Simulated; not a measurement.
# CsBr, PBE: a self-consistent calculation at fixed positions

Program: an electronic-structure code (development build), plane waves with its own PAW datasets. The cell is a known structure type with other elements put in, at an estimated volume. It was generated, and needn't be a real material.

## Input

Lengths are in Å, energies in eV and positions fractional. Keys for the starting density, mixing and convergence are left out.

```yaml
crystal:
  lattice:
    - [0.0, 3.514272, 3.514272]
    - [3.514272, 0.0, 3.514272]
    - [3.514272, 3.514272, 0.0]
  atoms:
    - { symbol: Cs, position: [0.0, 0.0, 0.0] }
    - { symbol: Br, position: [0.5, 0.5, 0.5] }
kpoints:
  mp_grid: { grid: [5, 5, 5], shift: [0.0, 0.0, 0.0] }
magnetization:
  spin_polarized: false
scf:
  occupations: { method: fermi_dirac, width: 0.0453 }
  lower_state_search: "off"
hamiltonian:
  pseudopotentials: { kind: paw }
  xc: pbe
basis:
  ecutwfc: 420
```

## Result

- Free energy: -8457.4761 eV per cell, -4228.7381 eV per atom (its zero depends on the PAW datasets)
- Energy extrapolated to zero smearing: -8457.4761 eV per cell
- Valence electrons: 16
- k-points at the start of the run: 10
- Spin: not polarised

Electrons near each atom are the smooth valence density's integral over a sphere (radii in Å: Cs 1.40, Br 1.40). The spheres may overlap, only waves up to 11 Å⁻¹ are summed, and the values aren't ionic charges.

| Atom | Electrons |
|---|---|
| Cs 1 | 6.71 |
| Br 2 | 6.12 |

Long-wave Fourier components of the smooth valence density, as its integral over the cell times exp(-iG·r), in electrons:

| h k l | d, Å | Re | Im |
|---|---|---|---|
| 0 0 1 | 4.058 | 0.31 | 0.00 |
| 0 1 0 | 4.058 | 0.31 | 0.00 |
| 1 0 0 | 4.058 | 0.31 | 0.00 |
| 1 1 1 | 4.058 | 0.31 | 0.00 |
| 0 1 1 | 3.514 | 7.75 | 0.00 |
| 1 0 1 | 3.514 | 7.75 | 0.00 |
| 1 1 0 | 3.514 | 7.75 | 0.00 |
| 0 1 -1 | 2.485 | 3.64 | 0.00 |
| 1 0 -1 | 2.485 | 3.64 | 0.00 |
| 1 1 2 | 2.485 | 3.64 | 0.00 |
| 1 2 1 | 2.485 | 3.64 | 0.00 |
| 1 -1 0 | 2.485 | 3.64 | 0.00 |
| 2 1 1 | 2.485 | 3.64 | 0.00 |
| 0 1 2 | 2.119 | -0.06 | 0.00 |

This state isn't known to be the ground state.
